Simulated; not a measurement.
# SmBPd3, PBE: a self-consistent calculation at fixed positions

Program: an electronic-structure code (development build), plane waves with its own PAW datasets. The cell is strained, with displaced atoms. It was generated, and needn't be a real material.

## Input

Lengths are in Å, energies in eV and positions fractional. Keys for the starting density, mixing and convergence are left out.

```yaml
crystal:
  lattice:
    - [4.177565, 0.005461, -0.002485]
    - [0.005461, 4.18204, -0.002217]
    - [-0.002485, -0.002217, 4.150171]
  atoms:
    - { symbol: Sm, position: [0.992044, 0.006453, 0.987567] }
    - { symbol: B, position: [0.496481, 0.4949, 0.511533] }
    - { symbol: Pd, position: [0.995779, 0.541158, 0.508311] }
    - { symbol: Pd, position: [0.507179, 0.994111, 0.504126] }
    - { symbol: Pd, position: [0.479102, 0.511034, 0.976217] }
kpoints:
  mp_grid: { grid: [4, 4, 4], shift: [0.5, 0.5, 0.5] }
magnetization:
  spin_polarized: false
scf:
  occupations: { method: fermi_dirac }
  lower_state_search: "off"
hamiltonian:
  pseudopotentials: { kind: paw }
  xc: pbe
basis:
  ecutwfc: 420
```

## Result

- Free energy: -29316.3915 eV per cell, -5863.2783 eV per atom (its zero depends on the PAW datasets)
- Energy extrapolated to zero smearing: -29315.9791 eV per cell
- Valence electrons: 73
- k-points at the start of the run: 32
- Spin: not polarised

Electrons near each atom are the smooth valence density's integral over a sphere (radii in Å: Sm 1.40, B 1.15, Pd 1.40). The spheres may overlap, only waves up to 11 Å⁻¹ are summed, and the values aren't ionic charges.

| Atom | Electrons |
|---|---|
| Sm 1 | 13.88 |
| B 2 | 3.46 |
| Pd 3 | 17.67 |
| Pd 4 | 17.67 |
| Pd 5 | 17.71 |

Long-wave Fourier components of the smooth valence density, as its integral over the cell times exp(-iG·r), in electrons:

| h k l | d, Å | Re | Im |
|---|---|---|---|
| 0 1 0 | 4.182 | -4.46 | 4.64 |
| 1 0 0 | 4.178 | -4.84 | -0.32 |
| 0 0 1 | 4.150 | -5.12 | 4.27 |
| 1 1 0 | 2.959 | -1.36 | 3.64 |
| 1 -1 0 | 2.952 | -1.41 | 0.74 |
| 0 1 -1 | 2.947 | -1.65 | -1.43 |
| 1 0 -1 | 2.946 | -1.62 | -1.02 |
| 0 1 1 | 2.944 | -2.17 | -4.30 |
| 1 0 1 | 2.942 | -1.29 | -2.70 |
| 1 1 -1 | 2.411 | 34.0 | -2.95 |
| 1 1 1 | 2.408 | 33.5 | -0.36 |
| 1 -1 -1 | 2.405 | 33.5 | 3.07 |
| 1 -1 1 | 2.405 | 33.1 | 5.62 |
| 0 2 0 | 2.091 | 28.5 | -4.79 |

This state isn't known to be the ground state.
